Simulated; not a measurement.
# Se4CrNb2, r2SCAN: a self-consistent calculation at fixed positions

Program: an electronic-structure code (development build), plane waves with its own PAW datasets. The cell matches entry 1527788 of the Crystallography Open Database, at 1.039 times its volume per atom.

## Input

Lengths are in Å, energies in eV and positions fractional. Keys for the starting density, mixing and convergence are left out.

```yaml
crystal:
  lattice:
    - [0.0, 3.525341, 0.0]
    - [4.024854, -1.76267, 5.564732]
    - [3.079503, 0.0, -5.564732]
  atoms:
    - { symbol: Se, position: [0.6353, 0.2706, 0.9746] }
    - { symbol: Se, position: [0.3647, 0.7294, 0.0254] }
    - { symbol: Cr, position: [0.0, 0.0, 0.0] }
    - { symbol: Se, position: [0.899, 0.798, 0.554] }
    - { symbol: Se, position: [0.101, 0.202, 0.446] }
    - { symbol: Nb, position: [0.2575, 0.515, 0.32] }
    - { symbol: Nb, position: [0.7425, 0.485, 0.68] }
kpoints:
  mp_grid: { grid: [5, 3, 3], shift: [0.0, 0.5, 0.0] }
magnetization:
  spin_polarized: false
scf:
  occupations: { method: methfessel_paxton, width: 0.056 }
  lower_state_search: "off"
hamiltonian:
  pseudopotentials: { kind: paw }
  xc: r2scan
basis:
  ecutwfc: 500
```

## Result

- Free energy: -34427.3022 eV per cell, -4918.1860 eV per atom (its zero depends on the PAW datasets)
- Energy extrapolated to zero smearing: -34427.3019 eV per cell
- Valence electrons: 104
- k-points at the start of the run: 23
- Spin: not polarised

Electrons near each atom are the smooth valence density's integral over a sphere (radii in Å: Se 1.40, Cr 1.40, Nb 1.40). The spheres may overlap, only waves up to 11 Å⁻¹ are summed, and the values aren't ionic charges.

| Atom | Electrons |
|---|---|
| Se 1 | 15.16 |
| Se 2 | 15.16 |
| Cr 3 | 13.20 |
| Se 4 | 15.27 |
| Se 5 | 15.27 |
| Nb 6 | 11.34 |
| Nb 7 | 11.34 |

Long-wave Fourier components of the smooth valence density, as the integral over the cell of the density times exp(-iG·r), in electrons:

| h k l | d, Å | Re | Im |
|---|---|---|---|
| 0 1 0 | 6.216 | -4.32 | 0.00 |
| 0 0 1 | 5.756 | 4.43 | 0.00 |
| 0 1 -1 | 5.565 | 12.4 | 0.00 |
| 0 1 1 | 3.539 | 4.87 | 0.00 |
| 0 2 -1 | 3.407 | 7.37 | 0.00 |
| 1 0 0 | 3.392 | 12.7 | 0.00 |
| 1 -1 0 | 3.392 | 12.7 | 0.00 |
| 0 1 -2 | 3.177 | 1.53 | 0.00 |
| 0 2 0 | 3.108 | -16.6 | 0.00 |
| 1 0 -1 | 3.083 | -1.91 | 0.00 |
| 1 -1 1 | 3.083 | -1.91 | 0.00 |
| 0 0 2 | 2.878 | 37.6 | 0.00 |
| 1 0 1 | 2.784 | -37.7 | 0.00 |
| 1 -1 -1 | 2.784 | -37.7 | 0.00 |

This state isn't known to be the ground state. Spin polarisation was switched off, and a magnetic state may lie much lower.
